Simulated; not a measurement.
# PbCu6O8Ag, r2SCAN: a self-consistent calculation at fixed positions

Program: an electronic-structure code (development build), plane waves with its own PAW datasets. The cell is a crystal's, with a point defect. It was generated, and needn't be a real material.

## Input

Lengths are in Å, energies in eV and positions fractional. Keys for the starting density, mixing and convergence are left out.

```yaml
crystal:
  lattice:
    - [-0.156919, 4.394769, 4.783199]
    - [4.405126, -0.169677, 4.795957]
    - [4.314214, 4.316615, -0.078765]
  atoms:
    - { symbol: Pb, position: [0.996831, 0.010169, 0.995045] }
    - { symbol: Cu, position: [0.472416, 0.024973, 0.016365] }
    - { symbol: Cu, position: [0.501693, 0.991262, 0.509321] }
    - { symbol: Cu, position: [0.997218, 0.490352, 0.487846] }
    - { symbol: Cu, position: [0.013743, 0.499552, 0.999944] }
    - { symbol: Cu, position: [0.501856, 0.513268, 0.990421] }
    - { symbol: Cu, position: [0.982115, 0.006665, 0.496858] }
    - { symbol: O, position: [0.24357, 0.282198, 0.237311] }
    - { symbol: O, position: [0.748439, 0.740928, 0.747567] }
    - { symbol: O, position: [0.740769, 0.26955, 0.246375] }
    - { symbol: O, position: [0.262874, 0.749903, 0.244968] }
    - { symbol: O, position: [0.232722, 0.773897, 0.745688] }
    - { symbol: O, position: [0.741709, 0.250054, 0.744092] }
    - { symbol: O, position: [0.244602, 0.249148, 0.766851] }
    - { symbol: O, position: [0.763661, 0.742162, 0.257171] }
    - { symbol: Ag, position: [0.460689, 0.595727, 0.484356] }
kpoints:
  mp_grid: { grid: [4, 4, 4], shift: [0.0, 0.0, 0.0] }
magnetization:
  spin_polarized: false
scf:
  occupations: { method: fermi_dirac, width: 0.0262 }
  lower_state_search: "off"
hamiltonian:
  pseudopotentials: { kind: paw }
  xc: r2scan
basis:
  ecutwfc: 500
```

## Result

- Free energy: -63844.9789 eV per cell, -3990.3112 eV per atom (its zero depends on the PAW datasets)
- Energy extrapolated to zero smearing: -63844.9615 eV per cell
- Valence electrons: 195
- k-points at the start of the run: 36
- Spin: not polarised

Electrons near each atom are the smooth valence density's integral over a sphere (radii in Å: Pb 1.40, Cu 1.40, O 0.95, Ag 1.40). The spheres may overlap, only waves up to 11 Å⁻¹ are summed, and the values aren't ionic charges.

| Atom | Electrons |
|---|---|
| Pb 1 | 12.04 |
| Cu 2 | 18.22 |
| Cu 3 | 18.18 |
| Cu 4 | 18.32 |
| Cu 5 | 18.29 |
| Cu 6 | 18.23 |
| Cu 7 | 18.24 |
| O 8 | 5.56 |
| O 9 | 5.49 |
| O 10 | 5.54 |
| O 11 | 5.63 |
| O 12 | 5.67 |
| O 13 | 5.54 |
| O 14 | 5.55 |
| O 15 | 5.59 |
| Ag 16 | 18.36 |

Long-wave Fourier components of the smooth valence density, as its integral over the cell times exp(-iG·r), in electrons:

| h k l | d, Å | Re | Im |
|---|---|---|---|
| 0 1 0 | 5.375 | -4.23 | 6.50 |
| 1 0 0 | 5.356 | -4.48 | -5.55 |
| 0 0 1 | 5.216 | -4.77 | -2.62 |
| 1 1 1 | 5.102 | -4.86 | 7.03 |
| 1 1 0 | 4.828 | -8.22 | -7.54 |
| 1 0 1 | 4.435 | -8.36 | -3.44 |
| 0 1 1 | 4.433 | -10.1 | -7.70 |
| 0 1 -1 | 3.300 | -11.8 | -12.4 |
| 1 0 -1 | 3.290 | -8.08 | -3.89 |
| 1 2 1 | 3.241 | -12.6 | -8.25 |
| 2 1 1 | 3.233 | -8.33 | 5.99 |
| 1 -1 0 | 3.227 | -12.5 | 10.6 |
| 1 1 2 | 3.051 | -8.51 | 0.38 |
| 1 2 0 | 2.885 | 2.82 | 13.3 |

This state isn't known to be the ground state.
